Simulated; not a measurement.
# Sc2F6Na2MgC2O6, r2SCAN: a self-consistent calculation at fixed positions

Program: an electronic-structure code (development build), plane waves with its own PAW datasets. The cell is a stack of two films. It was generated, and needn't be a real material.

## Input

Lengths are in Å, energies in eV and positions fractional. Keys for the starting density, mixing and convergence are left out.

```yaml
crystal:
  lattice:
    - [5.07274, -0.029097, -0.010624]
    - [-2.510031, -4.563235, 0.04119]
    - [-0.021291, -0.07943, 10.07165]
  atoms:
    - { symbol: Sc, position: [0.564127, 0.519571, 0.132487] }
    - { symbol: Sc, position: [0.910313, 0.185177, 0.383588] }
    - { symbol: F, position: [0.280353, 0.374123, 0.305483] }
    - { symbol: F, position: [0.271989, 0.162761, 0.026924] }
    - { symbol: F, position: [0.745873, 0.302845, 0.204278] }
    - { symbol: F, position: [0.466593, 0.938049, 0.445501] }
    - { symbol: F, position: [0.817059, 0.835913, 0.260328] }
    - { symbol: F, position: [0.35904, 0.736754, 0.077838] }
    - { symbol: Na, position: [0.314143, 0.369541, 0.852781] }
    - { symbol: Na, position: [0.64082, 0.037276, 0.773563] }
    - { symbol: Mg, position: [0.293858, 0.380323, 0.570447] }
    - { symbol: C, position: [0.006291, 0.715332, 0.67994] }
    - { symbol: C, position: [0.959934, 0.690086, 0.95271] }
    - { symbol: O, position: [0.060052, 0.982698, 0.677044] }
    - { symbol: O, position: [0.184264, 0.604683, 0.696007] }
    - { symbol: O, position: [0.695496, 0.522698, 0.684771] }
    - { symbol: O, position: [0.86315, 0.415887, 0.952379] }
    - { symbol: O, position: [0.739913, 0.776746, 0.941463] }
    - { symbol: O, position: [0.280287, 0.924318, 0.956374] }
kpoints:
  mp_grid: { grid: [4, 4, 2], shift: [0.5, 0.0, 0.5] }
magnetization:
  spin_polarized: false
scf:
  occupations: { method: fermi_dirac }
  lower_state_search: "off"
hamiltonian:
  pseudopotentials: { kind: paw }
  xc: r2scan
basis:
  ecutwfc: 500
```

## Result

- Free energy: -17962.0303 eV per cell, -945.3700 eV per atom (its zero depends on the PAW datasets)
- Energy extrapolated to zero smearing: -17961.9310 eV per cell
- Valence electrons: 136
- k-points at the start of the run: 16
- Spin: not polarised

Electrons near each atom are the smooth valence density's integral over a sphere (radii in Å: Sc 1.40, F 0.96, Na 1.40, Mg 1.40, C 1.06, O 0.95). The spheres may overlap, only waves up to 11 Å⁻¹ are summed, and the values aren't ionic charges.

| Atom | Electrons |
|---|---|
| Sc 1 | 10.21 |
| Sc 2 | 10.00 |
| F 3 | 6.81 |
| F 4 | 6.86 |
| F 5 | 6.78 |
| F 6 | 6.69 |
| F 7 | 6.76 |
| F 8 | 6.82 |
| Na 9 | 8.59 |
| Na 10 | 8.30 |
| Mg 11 | 9.26 |
| C 12 | 5.50 |
| C 13 | 5.12 |
| O 14 | 5.98 |
| O 15 | 6.01 |
| O 16 | 5.84 |
| O 17 | 5.94 |
| O 18 | 5.84 |
| O 19 | 5.79 |

Long-wave Fourier components of the smooth valence density, as its integral over the cell times exp(-iG·r), in electrons:

| h k l | d, Å | Re | Im |
|---|---|---|---|
| 0 0 1 | 10.071 | 14.5 | 4.45 |
| 0 0 2 | 5.035 | -3.95 | -1.67 |
| 0 1 0 | 4.577 | -8.13 | -6.10 |
| 1 0 0 | 4.459 | -7.61 | -4.97 |
| 1 -1 0 | 4.415 | 12.4 | 6.37 |
| 0 1 1 | 4.192 | -11.3 | 9.41 |
| 0 1 -1 | 4.142 | 1.17 | 8.99 |
| 1 0 1 | 4.083 | 2.72 | 6.49 |
| 1 0 -1 | 4.071 | -17.2 | -1.93 |
| 1 -1 -1 | 4.061 | -5.95 | -12.0 |
| 1 -1 1 | 4.027 | 8.44 | -18.1 |
| 0 1 2 | 3.414 | 14.0 | 17.7 |
| 0 1 -2 | 3.361 | -5.23 | -12.5 |
| 0 0 3 | 3.357 | 16.6 | 0.38 |

This state isn't known to be the ground state.
